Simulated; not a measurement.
# Zn2Cr4S8, LDA: a self-consistent calculation at fixed positions

Program: an electronic-structure code (development build), plane waves with its own PAW datasets. The cell is strained, with displaced atoms. It was generated, and needn't be a real material.

## Input

Lengths are in Å, energies in eV and positions fractional. Keys for the starting density, mixing and convergence are left out.

```yaml
crystal:
  lattice:
    - [0.000688, 4.96735, 4.968371]
    - [4.965409, 0.005802, 4.963257]
    - [4.969788, 4.966615, 0.001423]
  atoms:
    - { symbol: Zn, position: [0.103455, 0.09087, 0.198871] }
    - { symbol: Zn, position: [0.864961, 0.87496, 0.870413] }
    - { symbol: Cr, position: [0.525461, 0.479611, 0.472577] }
    - { symbol: Cr, position: [0.012968, 0.526776, 0.448561] }
    - { symbol: Cr, position: [0.460005, 0.507379, 0.008865] }
    - { symbol: Cr, position: [0.511307, 0.992156, 0.51474] }
    - { symbol: S, position: [0.312159, 0.277705, 0.21319] }
    - { symbol: S, position: [0.291665, 0.726175, 0.752379] }
    - { symbol: S, position: [0.238811, 0.278218, 0.750401] }
    - { symbol: S, position: [0.767308, 0.282143, 0.741858] }
    - { symbol: S, position: [0.700728, 0.250483, 0.285549] }
    - { symbol: S, position: [0.743186, 0.736875, 0.729082] }
    - { symbol: S, position: [0.271853, 0.737695, 0.245929] }
    - { symbol: S, position: [0.757429, 0.740581, 0.232125] }
kpoints:
  mp_grid: { grid: [3, 3, 3], shift: [0.0, 0.5, 0.0] }
magnetization:
  spin_polarized: false
scf:
  occupations: { method: fermi_dirac }
  lower_state_search: "off"
hamiltonian:
  pseudopotentials: { kind: paw }
  xc: lda
basis:
  ecutwfc: 420
```

## Result

- Free energy: -26744.8753 eV per cell, -1910.3482 eV per atom (its zero depends on the PAW datasets)
- Energy extrapolated to zero smearing: -26744.5706 eV per cell
- Valence electrons: 128
- k-points at the start of the run: 14
- Spin: not polarised

Electrons near each atom are the smooth valence density's integral over a sphere (radii in Å: Zn 1.40, Cr 1.40, S 1.32). The spheres may overlap, only waves up to 11 Å⁻¹ are summed, and the values aren't ionic charges.

| Atom | Electrons |
|---|---|
| Zn 1 | 11.56 |
| Zn 2 | 11.70 |
| Cr 3 | 13.61 |
| Cr 4 | 13.42 |
| Cr 5 | 14.27 |
| Cr 6 | 13.54 |
| S 7 | 5.79 |
| S 8 | 5.45 |
| S 9 | 5.20 |
| S 10 | 5.30 |
| S 11 | 5.62 |
| S 12 | 5.43 |
| S 13 | 5.60 |
| S 14 | 5.49 |

Long-wave Fourier components of the smooth valence density, as its integral over the cell times exp(-iG·r), in electrons:

| h k l | d, Å | Re | Im |
|---|---|---|---|
| 1 1 1 | 5.737 | 11.7 | -0.51 |
| 1 0 0 | 5.736 | -12.9 | 0.63 |
| 0 0 1 | 5.734 | -13.1 | -7.58 |
| 0 1 0 | 5.728 | -12.3 | 3.58 |
| 0 1 1 | 4.967 | -3.34 | 6.36 |
| 1 1 0 | 4.965 | 3.26 | 7.32 |
| 1 0 1 | 4.964 | -3.85 | -6.00 |
| 1 1 2 | 3.513 | -16.3 | 9.18 |
| 1 0 -1 | 3.513 | 17.1 | -0.64 |
| 2 1 1 | 3.513 | -18.1 | -3.62 |
| 1 2 1 | 3.510 | -19.0 | -1.64 |
| 1 -1 0 | 3.510 | 17.6 | 0.62 |
| 0 1 -1 | 3.508 | 14.6 | -0.24 |
| 0 1 2 | 2.996 | -27.9 | -3.55 |

This state isn't known to be the ground state.
